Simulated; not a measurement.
# Ni2I4, r2SCAN with spin-orbit coupling: a self-consistent calculation at fixed positions

Program: an electronic-structure code (development build), plane waves with its own PAW datasets. The cell is a known structure type with other elements put in, at an estimated volume. It was generated, and needn't be a real material.

## Input

Lengths are in Å, energies in eV and positions fractional. Keys for the starting density, mixing and convergence are left out.

```yaml
crystal:
  lattice:
    - [4.291633, 0.0, 0.0]
    - [-2.145817, 3.716664, 0.0]
    - [0.0, -4.955544, 13.670452]
  atoms:
    - { symbol: Ni, position: [0.0, 0.0, 0.0], spin: 2, spin_axis: [0.0, -0.3408, 0.94014] }
    - { symbol: Ni, position: [0.0, 0.0, 0.5], spin: -2, spin_axis: [0.0, -0.3408, 0.94014] }
    - { symbol: I, position: [0.25, 0.5, 0.375] }
    - { symbol: I, position: [0.25, 0.5, 0.875] }
    - { symbol: I, position: [0.75, 0.5, 0.125] }
    - { symbol: I, position: [0.75, 0.5, 0.625] }
kpoints:
  mp_grid: { grid: [5, 5, 2], shift: [0.0, 0.0, 0.0] }
magnetization:
  noncollinear: true
  spin_orbit: true
scf:
  occupations: { method: fermi_dirac }
hamiltonian:
  pseudopotentials: { kind: paw_fr }
  xc: r2scan
basis:
  ecutwfc: 500
```

## Result

- Free energy: -41752.3678 eV per cell, -6958.7280 eV per atom (its zero depends on the PAW datasets)
- Energy extrapolated to zero smearing: -41752.3655 eV per cell
- Valence electrons: 104
- k-points at the start of the run: 18
- Spin: spinor wavefunctions
- Total spin moment of the cell: about (0.0, 0.0, 0.0) μB

Electrons near each atom are the smooth valence density's integral over a sphere (radii in Å: Ni 1.38, I 1.40). The spheres may overlap, only waves up to 11 Å⁻¹ are summed, and the values aren't ionic charges. The spin moments are the program's own, under a smooth weight round each atom that overlaps its neighbours', so an atom can show some of a neighbour's spin and they needn't add up to the total.

| Atom | Electrons | Spin moment (x, y, z), μB |
|---|---|---|
| Ni 1 | 16.74 | 0.00, -0.49, 1.36 |
| Ni 2 | 16.74 | 0.00, 0.49, -1.36 |
| I 3 | 15.01 | 0.00, 0.04, -0.11 |
| I 4 | 15.01 | 0.00, -0.04, 0.11 |
| I 5 | 15.01 | 0.00, -0.04, 0.11 |
| I 6 | 15.01 | 0.00, 0.04, -0.11 |

Long-wave Fourier components of the smooth valence density, as its integral over the cell times exp(-iG·r), in electrons:

| h k l | d, Å | Re | Im |
|---|---|---|---|
| 0 0 2 | 6.835 | 33.5 | 0.00 |
| 0 1 -2 | 3.657 | 29.1 | 0.00 |
| 1 0 0 | 3.657 | 29.1 | 0.00 |
| 1 -1 0 | 3.657 | 29.1 | 0.00 |
| 0 1 0 | 3.494 | -16.9 | 0.00 |
| 1 0 -2 | 3.494 | -16.9 | 0.00 |
| 1 -1 2 | 3.494 | -16.9 | 0.00 |
| 0 0 4 | 3.418 | -16.3 | 0.00 |
| 1 0 2 | 3.009 | 67.3 | 0.00 |
| 1 -1 -2 | 3.009 | 67.3 | 0.00 |
| 0 1 -4 | 3.009 | 67.3 | 0.00 |
| 0 1 2 | 2.754 | 25.7 | 0.00 |
| 1 0 -4 | 2.754 | 25.7 | 0.00 |
| 1 -1 4 | 2.754 | 25.7 | 0.00 |

This state isn't known to be the ground state.
